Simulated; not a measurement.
# Li10Bi6, r2SCAN: a self-consistent calculation at fixed positions

Program: an electronic-structure code (development build), plane waves with its own PAW datasets. The cell is a known structure type with other elements put in, at an estimated volume. It was generated, and needn't be a real material.

## Input

Lengths are in Å, energies in eV and positions fractional. Keys for the starting density, mixing and convergence are left out.

```yaml
crystal:
  lattice:
    - [0.0, 7.475363, 0.0]
    - [7.475363, 0.0, 0.0]
    - [3.737681, 3.737681, -6.709935]
  atoms:
    - { symbol: Li, position: [0.8112, 0.3112, 0.7066] }
    - { symbol: Li, position: [0.3112, 0.4822, 0.7066] }
    - { symbol: Li, position: [0.4822, 0.9822, 0.7066] }
    - { symbol: Li, position: [0.9822, 0.8112, 0.7066] }
    - { symbol: Li, position: [0.6888, 0.5178, 0.2934] }
    - { symbol: Li, position: [0.1888, 0.6888, 0.2934] }
    - { symbol: Li, position: [0.0178, 0.1888, 0.2934] }
    - { symbol: Li, position: [0.5178, 0.0178, 0.2934] }
    - { symbol: Li, position: [0.0, 0.0, 0.0] }
    - { symbol: Li, position: [0.5, 0.5, 0.0] }
    - { symbol: Bi, position: [0.25, 0.25, 0.5] }
    - { symbol: Bi, position: [0.75, 0.75, 0.5] }
    - { symbol: Bi, position: [0.8677, 0.3677, 0.0] }
    - { symbol: Bi, position: [0.3677, 0.1323, 0.0] }
    - { symbol: Bi, position: [0.1323, 0.6323, 0.0] }
    - { symbol: Bi, position: [0.6323, 0.8677, 0.0] }
kpoints:
  mp_grid: { grid: [3, 3, 3], shift: [0.0, 0.0, 0.5] }
magnetization:
  spin_polarized: false
scf:
  occupations: { method: fermi_dirac }
  lower_state_search: "off"
hamiltonian:
  pseudopotentials: { kind: paw }
  xc: r2scan
basis:
  ecutwfc: 500
```

## Result

- Free energy: -76524.0911 eV per cell, -4782.7557 eV per atom (its zero depends on the PAW datasets)
- Energy extrapolated to zero smearing: -76524.0131 eV per cell
- Valence electrons: 120
- k-points at the start of the run: 6
- Spin: not polarised

Electrons near each atom are the smooth valence density's integral over a sphere (radii in Å: Li 1.40, Bi 1.40). The spheres may overlap, only waves up to 11 Å⁻¹ are summed, and the values aren't ionic charges.

| Atom | Electrons |
|---|---|
| Li 1 | 2.51 |
| Li 2 | 2.51 |
| Li 3 | 2.51 |
| Li 4 | 2.51 |
| Li 5 | 2.51 |
| Li 6 | 2.51 |
| Li 7 | 2.51 |
| Li 8 | 2.51 |
| Li 9 | 2.59 |
| Li 10 | 2.59 |
| Bi 11 | 12.87 |
| Bi 12 | 12.87 |
| Bi 13 | 12.99 |
| Bi 14 | 12.99 |
| Bi 15 | 12.99 |
| Bi 16 | 12.99 |

Long-wave Fourier components of the smooth valence density, as its integral over the cell times exp(-iG·r), in electrons:

| h k l | d, Å | Re | Im |
|---|---|---|---|
| 0 0 1 | 6.710 | 25.6 | 0.00 |
| 1 1 1 | 5.286 | 2.33 | 0.00 |
| 1 -1 0 | 5.286 | 2.33 | 0.00 |
| 1 1 0 | 4.152 | -34.7 | 0.00 |
| 1 1 2 | 4.152 | -34.7 | 0.00 |
| 1 -1 1 | 4.152 | -34.7 | 0.00 |
| 1 -1 -1 | 4.152 | -34.7 | 0.00 |
| 0 2 1 | 3.738 | 12.1 | 0.00 |
| 2 0 1 | 3.738 | 12.1 | 0.00 |
| 0 0 2 | 3.355 | 43.6 | 0.00 |
| 0 2 0 | 3.265 | -14.5 | 0.00 |
| 0 2 2 | 3.265 | -14.5 | 0.00 |
| 2 0 0 | 3.265 | -14.5 | 0.00 |
| 2 0 2 | 3.265 | -14.5 | 0.00 |

This state isn't known to be the ground state.
